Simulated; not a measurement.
# Zr2Te2Ge2, r2SCAN0: a self-consistent calculation at fixed positions

Program: an electronic-structure code (development build), plane waves with its own PAW datasets. The cell is a known structure type with other elements put in, at an estimated volume. It was generated, and needn't be a real material.

## Input

Lengths are in Å, energies in eV and positions fractional. Keys for the starting density, mixing and convergence are left out.

```yaml
crystal:
  lattice:
    - [3.86951, 0.0, 0.0]
    - [0.0, 3.86951, 0.0]
    - [0.0, 0.0, 8.498923]
  atoms:
    - { symbol: Zr, position: [0.0, 0.5, 0.241] }
    - { symbol: Zr, position: [0.5, 0.0, 0.759] }
    - { symbol: Te, position: [0.0, 0.5, 0.62] }
    - { symbol: Te, position: [0.5, 0.0, 0.38] }
    - { symbol: Ge, position: [0.0, 0.0, 0.0] }
    - { symbol: Ge, position: [0.5, 0.5, 0.0] }
kpoints:
  mp_grid: { grid: [3, 3, 1], shift: [0, 0, 0] }
magnetization:
  spin_polarized: false
scf:
  occupations: { method: fermi_dirac }
hamiltonian:
  pseudopotentials: { kind: paw }
  xc: r2scan0
basis:
  ecutwfc: 500
```

## Result

The hybrid ran on the mesh above. Its free energy and density were then corrected to a 5×5×2 mesh, by adding the change that an r2SCAN run showed between the two meshes.

- Free energy: -30987.7744 eV per cell, -5164.6291 eV per atom (its zero depends on the PAW datasets)
- Valence electrons: 84
- k-points at the start of the run: 3
- Spin: not polarised

Electrons near each atom are the smooth valence density's integral over a sphere (radii in Å: Zr 1.40, Te 1.40, Ge 1.40). The spheres may overlap, only waves up to 11 Å⁻¹ are summed, and the values aren't ionic charges.

| Atom | Electrons |
|---|---|
| Zr 1 | 9.95 |
| Zr 2 | 9.95 |
| Te 3 | 14.30 |
| Te 4 | 14.30 |
| Ge 5 | 13.14 |
| Ge 6 | 13.14 |

Long-wave Fourier components of the smooth valence density, as its integral over the cell times exp(-iG·r), in electrons:

| h k l | d, Å | Re | Im |
|---|---|---|---|
| 0 0 1 | 8.499 | 6.15 | 0.00 |
| 0 0 2 | 4.250 | 8.25 | 0.00 |
| 0 1 1 | 3.522 | 0.00 | -0.81 |
| 0 1 -1 | 3.522 | 0.00 | 0.81 |
| 1 0 1 | 3.522 | 0.00 | 0.81 |
| 1 0 -1 | 3.522 | 0.00 | -0.81 |
| 0 1 2 | 2.861 | 0.00 | 19.3 |
| 0 1 -2 | 2.861 | 0.00 | -19.3 |
| 1 0 2 | 2.861 | 0.00 | -19.3 |
| 1 0 -2 | 2.861 | 0.00 | 19.3 |
| 0 0 3 | 2.833 | 28.0 | 0.00 |
| 1 1 0 | 2.736 | -9.29 | 0.00 |
| 1 -1 0 | 2.736 | -9.29 | 0.00 |
| 1 1 1 | 2.604 | 29.2 | 0.00 |

This state isn't known to be the ground state.
